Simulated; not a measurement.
# SrO, a composed functional: a self-consistent calculation at fixed positions

Program: an electronic-structure code (development build), plane waves with its own PAW datasets. The cell matches entry 7101266 of the Crystallography Open Database, at 1.036 times its volume per atom.

## Input

Lengths are in Å, energies in eV and positions fractional. Keys for the starting density, mixing and convergence are left out.

```yaml
crystal:
  lattice:
    - [0.0, 2.59631339, 2.59631339]
    - [2.59631339, 0.0, 2.59631339]
    - [2.59631339, 2.59631339, 0.0]
  atoms:
    - { symbol: Sr, position: [0.5, 0.5, 0.5] }
    - { symbol: O, position: [0.0, 0.0, 0.0] }
kpoints:
  mp_grid: { grid: [6, 6, 6], shift: [0.0, 0.0, 0.0] }
magnetization:
  spin_polarized: false
scf:
  occupations: { method: fermi_dirac }
  lower_state_search: "off"
hamiltonian:
  pseudopotentials: { kind: paw }
  xc: { exchange: { rpw86: 0.35, pbe: 0.65 }, correlation: pbe }
basis:
  ecutwfc: 420
```

## Result

- Free energy: -4129.8384 eV per cell, -2064.9192 eV per atom (its zero depends on the PAW datasets)
- Energy extrapolated to zero smearing: -4129.8384 eV per cell
- Valence electrons: 16
- k-points at the start of the run: 16
- Spin: not polarised

Electrons near each atom are the smooth valence density's integral over a sphere (radii in Å: Sr 1.40, O 0.95). The spheres may overlap, only waves up to 11 Å⁻¹ are summed, and the values aren't ionic charges.

| Atom | Electrons |
|---|---|
| Sr 1 | 8.13 |
| O 2 | 5.62 |

Long-wave Fourier components of the smooth valence density, as its integral over the cell times exp(-iG·r), in electrons:

| h k l | d, Å | Re | Im |
|---|---|---|---|
| 0 0 1 | 2.998 | -0.07 | 0.00 |
| 0 1 0 | 2.998 | -0.07 | 0.00 |
| 1 0 0 | 2.998 | -0.07 | 0.00 |
| 1 1 1 | 2.998 | -0.07 | 0.00 |
| 0 1 1 | 2.596 | 8.01 | 0.00 |
| 1 0 1 | 2.596 | 8.01 | 0.00 |
| 1 1 0 | 2.596 | 8.01 | 0.00 |
| 0 1 -1 | 1.836 | 4.39 | 0.00 |
| 1 0 -1 | 1.836 | 4.39 | 0.00 |
| 1 1 2 | 1.836 | 4.39 | 0.00 |
| 1 2 1 | 1.836 | 4.39 | 0.00 |
| 1 -1 0 | 1.836 | 4.39 | 0.00 |
| 2 1 1 | 1.836 | 4.39 | 0.00 |
| 0 1 2 | 1.566 | 0.92 | 0.00 |

This state isn't known to be the ground state.
